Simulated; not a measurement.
# InAu2Ce, HSE06: a self-consistent calculation at fixed positions

Program: an electronic-structure code (development build), plane waves with its own PAW datasets. The cell is a known structure type with other elements put in, then strained and with its atoms displaced. It was generated, and needn't be a real material.

## Input

Lengths are in Å, energies in eV and positions fractional. Keys for the starting density, mixing and convergence are left out.

```yaml
crystal:
  lattice:
    - [0.008067, 3.530021, 3.548248]
    - [3.548023, 0.013866, 3.542448]
    - [3.557479, 3.533677, 0.00441]
  atoms:
    - { symbol: In, position: [0.486278, 0.499335, 0.516014] }
    - { symbol: Au, position: [0.261708, 0.220257, 0.27154] }
    - { symbol: Au, position: [0.760009, 0.732778, 0.752719] }
    - { symbol: Ce, position: [0.989287, 0.003665, 0.008028] }
kpoints:
  mp_grid: { grid: [3, 3, 3], shift: [0, 0, 0] }
magnetization:
  spin_polarized: false
scf:
  occupations: { method: fermi_dirac, width: 0.0353 }
hamiltonian:
  pseudopotentials: { kind: paw }
  xc: hse06
basis:
  ecutwfc: 420
```

## Result

The hybrid ran on the mesh above. Its free energy and density were then corrected to a 5×5×5 mesh, by adding the change that a PBE run showed between the two meshes.

- Free energy: -38487.1066 eV per cell, -9621.7766 eV per atom (its zero depends on the PAW datasets)
- Valence electrons: 63
- k-points at the start of the run: 14
- Spin: not polarised

Electrons near each atom are the smooth valence density's integral over a sphere (radii in Å: In 1.40, Au 1.40, Ce 1.40). The spheres may overlap, only waves up to 11 Å⁻¹ are summed, and the values aren't ionic charges.

| Atom | Electrons |
|---|---|
| In 1 | 11.42 |
| Au 2 | 17.91 |
| Au 3 | 17.91 |
| Ce 4 | 9.23 |

Long-wave Fourier components of the smooth valence density, as its integral over the cell times exp(-iG·r), in electrons:

| h k l | d, Å | Re | Im |
|---|---|---|---|
| 1 1 1 | 4.096 | -1.93 | 0.06 |
| 0 0 1 | 4.090 | -4.33 | 0.74 |
| 1 0 0 | 4.084 | -2.80 | -0.33 |
| 0 1 0 | 4.075 | -1.55 | -0.04 |
| 0 1 1 | 3.549 | -12.4 | -3.18 |
| 1 1 0 | 3.543 | -12.3 | -1.09 |
| 1 0 1 | 3.525 | -12.1 | 3.82 |
| 1 0 -1 | 2.508 | 28.6 | 1.67 |
| 1 1 2 | 2.507 | 28.6 | -2.28 |
| 1 2 1 | 2.507 | 28.6 | 2.81 |
| 2 1 1 | 2.502 | 28.6 | -0.62 |
| 0 1 -1 | 2.495 | 28.0 | 5.02 |
| 1 -1 0 | 2.495 | 28.1 | -3.38 |
| 1 2 2 | 2.142 | -4.02 | 0.34 |

This state isn't known to be the ground state.
